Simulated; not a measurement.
# PNCH3, r2SCAN: a self-consistent calculation at fixed positions

Program: an electronic-structure code (development build), plane waves with its own PAW datasets. The system is an isolated atom, molecule or cluster in a periodic box.

## Input

Lengths are in Å, energies in eV and positions fractional. Keys for the starting density, mixing and convergence are left out.

```yaml
crystal:
  lattice:
    - [11.048857, 0.0, 0.0]
    - [0.0, 10.058368, 0.0]
    - [0.0, 0.0, 8.900288]
  atoms:
    - { symbol: P, position: [0.357988553, 0.402452044, 0.579700202], spin: 1.0 }
    - { symbol: "N", position: [0.522820577, 0.400133297, 0.549978517] }
    - { symbol: C, position: [0.576588386, 0.512469973, 0.535156112] }
    - { symbol: H, position: [0.331101663, 0.391976557, 0.420299798] }
    - { symbol: H, position: [0.525888578, 0.608023443, 0.518036449] }
    - { symbol: H, position: [0.668898337, 0.510977097, 0.510155436] }
kpoints:
  mp_grid: { grid: [1, 1, 1], shift: [0.0, 0.0, 0.0] }
magnetization:
  spin_polarized: true
scf:
  occupations: { method: gaussian, width: 0.0113 }
hamiltonian:
  pseudopotentials: { kind: paw }
  xc: r2scan
basis:
  ecutwfc: 500
```

## Result

- Free energy: -1441.2092 eV per cell, -240.2015 eV per atom (its zero depends on the PAW datasets)
- Energy extrapolated to zero smearing: -1441.2092 eV per cell
- Valence electrons: 17
- k-points at the start of the run: 1
- Spin: collinear
- Total spin moment of the cell: about 1.0 μB

Electrons near each atom are the smooth valence density's integral over a sphere (radii in Å: P 1.39, N 1.02, C 1.06, H 0.66). The spheres may overlap, only waves up to 11 Å⁻¹ are summed, and the values aren't ionic charges. The spin moments are the program's own, from other spheres that don't overlap.

| Atom | Electrons | Spin moment, μB |
|---|---|---|
| P 1 | 4.63 | 0.10 |
| N 2 | 5.21 | 0.04 |
| C 3 | 4.75 | 0.00 |
| H 4 | 0.72 | -0.01 |
| H 5 | 0.84 | 0.00 |
| H 6 | 0.94 | 0.00 |

Long-wave Fourier components of the smooth valence density, as its integral over the cell times exp(-iG·r), in electrons:

| h k l | d, Å | Re | Im |
|---|---|---|---|
| 1 0 0 | 11.049 | -13.0 | -0.99 |
| 0 1 0 | 10.058 | -13.8 | -5.23 |
| 0 0 1 | 8.900 | -14.7 | 4.21 |
| 1 1 0 | 7.438 | 8.39 | 3.99 |
| 1 -1 0 | 7.438 | 12.8 | -3.59 |
| 1 0 1 | 6.931 | 12.0 | -2.99 |
| 1 0 -1 | 6.931 | 10.9 | 3.58 |
| 0 1 1 | 6.665 | 13.6 | 0.97 |
| 0 1 -1 | 6.665 | 10.4 | 7.64 |
| 1 1 1 | 5.707 | -9.19 | -0.78 |
| 1 1 -1 | 5.707 | -6.12 | -5.03 |
| 1 -1 1 | 5.707 | -10.2 | 6.59 |
| 1 -1 -1 | 5.707 | -12.0 | 0.34 |
| 2 0 0 | 5.524 | 5.32 | -0.81 |

This state isn't known to be the ground state.
